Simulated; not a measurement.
# S4Na6Au2C, PBE: a self-consistent calculation at fixed positions

Program: an electronic-structure code (development build), plane waves with its own PAW datasets. The cell is a crystal's, with a point defect. It was generated, and needn't be a real material.

## Input

Lengths are in Å, energies in eV and positions fractional. Keys for the starting density, mixing and convergence are left out.

```yaml
crystal:
  lattice:
    - [3.666565, 2.11986, 5.338333]
    - [-3.797304, 2.209681, 5.392433]
    - [0.012418, -4.262044, 5.338656]
  atoms:
    - { symbol: S, position: [0.137741, 0.132576, 0.12787] }
    - { symbol: S, position: [0.367529, 0.370623, 0.348379] }
    - { symbol: S, position: [0.845552, 0.851314, 0.858506] }
    - { symbol: S, position: [0.646793, 0.650703, 0.62278] }
    - { symbol: Na, position: [0.975616, 0.543008, 0.242462] }
    - { symbol: Na, position: [0.234664, 0.961059, 0.541821] }
    - { symbol: Na, position: [0.517483, 0.257373, 0.96784] }
    - { symbol: Na, position: [0.016987, 0.463692, 0.754187] }
    - { symbol: Na, position: [0.736688, 0.024703, 0.464271] }
    - { symbol: Na, position: [0.462092, 0.754952, 0.038615] }
    - { symbol: Au, position: [0.000643, 0.998697, 0.009755] }
    - { symbol: Au, position: [0.508274, 0.500592, 0.502373] }
    - { symbol: C, position: [0.8433, 0.233469, 0.640131] }
kpoints:
  mp_grid: { grid: [3, 3, 3], shift: [0.5, 0.0, 0.0] }
magnetization:
  spin_polarized: false
scf:
  occupations: { method: fermi_dirac }
  lower_state_search: "off"
hamiltonian:
  pseudopotentials: { kind: paw }
  xc: pbe
basis:
  ecutwfc: 420
```

## Result

- Free energy: -39079.6647 eV per cell, -3006.1281 eV per atom (its zero depends on the PAW datasets)
- Energy extrapolated to zero smearing: -39079.5502 eV per cell
- Valence electrons: 120
- k-points at the start of the run: 14
- Spin: not polarised

Electrons near each atom are the smooth valence density's integral over a sphere (radii in Å: S 1.32, Na 1.40, Au 1.40, C 1.06). The spheres may overlap, only waves up to 11 Å⁻¹ are summed, and the values aren't ionic charges.

| Atom | Electrons |
|---|---|
| S 1 | 5.68 |
| S 2 | 5.45 |
| S 3 | 5.35 |
| S 4 | 5.53 |
| Na 5 | 8.36 |
| Na 6 | 8.35 |
| Na 7 | 8.41 |
| Na 8 | 8.37 |
| Na 9 | 8.41 |
| Na 10 | 8.40 |
| Au 11 | 18.16 |
| Au 12 | 18.13 |
| C 13 | 3.19 |

Long-wave Fourier components of the smooth valence density, as its integral over the cell times exp(-iG·r), in electrons:

| h k l | d, Å | Re | Im |
|---|---|---|---|
| 0 1 0 | 6.078 | 0.38 | -1.58 |
| 0 0 1 | 5.949 | -1.53 | 1.56 |
| 1 0 0 | 5.918 | 1.90 | 3.63 |
| 1 1 1 | 5.356 | 0.58 | 2.16 |
| 1 1 0 | 5.038 | 21.2 | -1.95 |
| 1 0 1 | 5.022 | 15.5 | -2.99 |
| 0 1 1 | 5.020 | 21.9 | 0.46 |
| 0 1 -1 | 3.754 | 19.2 | 1.02 |
| 1 -1 0 | 3.731 | 21.1 | 0.23 |
| 1 0 -1 | 3.677 | 23.9 | -4.75 |
| 1 2 1 | 3.446 | 23.5 | -2.24 |
| 1 1 2 | 3.394 | 18.5 | -6.23 |
| 2 1 1 | 3.388 | 22.7 | 0.55 |
| 1 -1 1 | 3.185 | 0.95 | -3.08 |

This state isn't known to be the ground state.
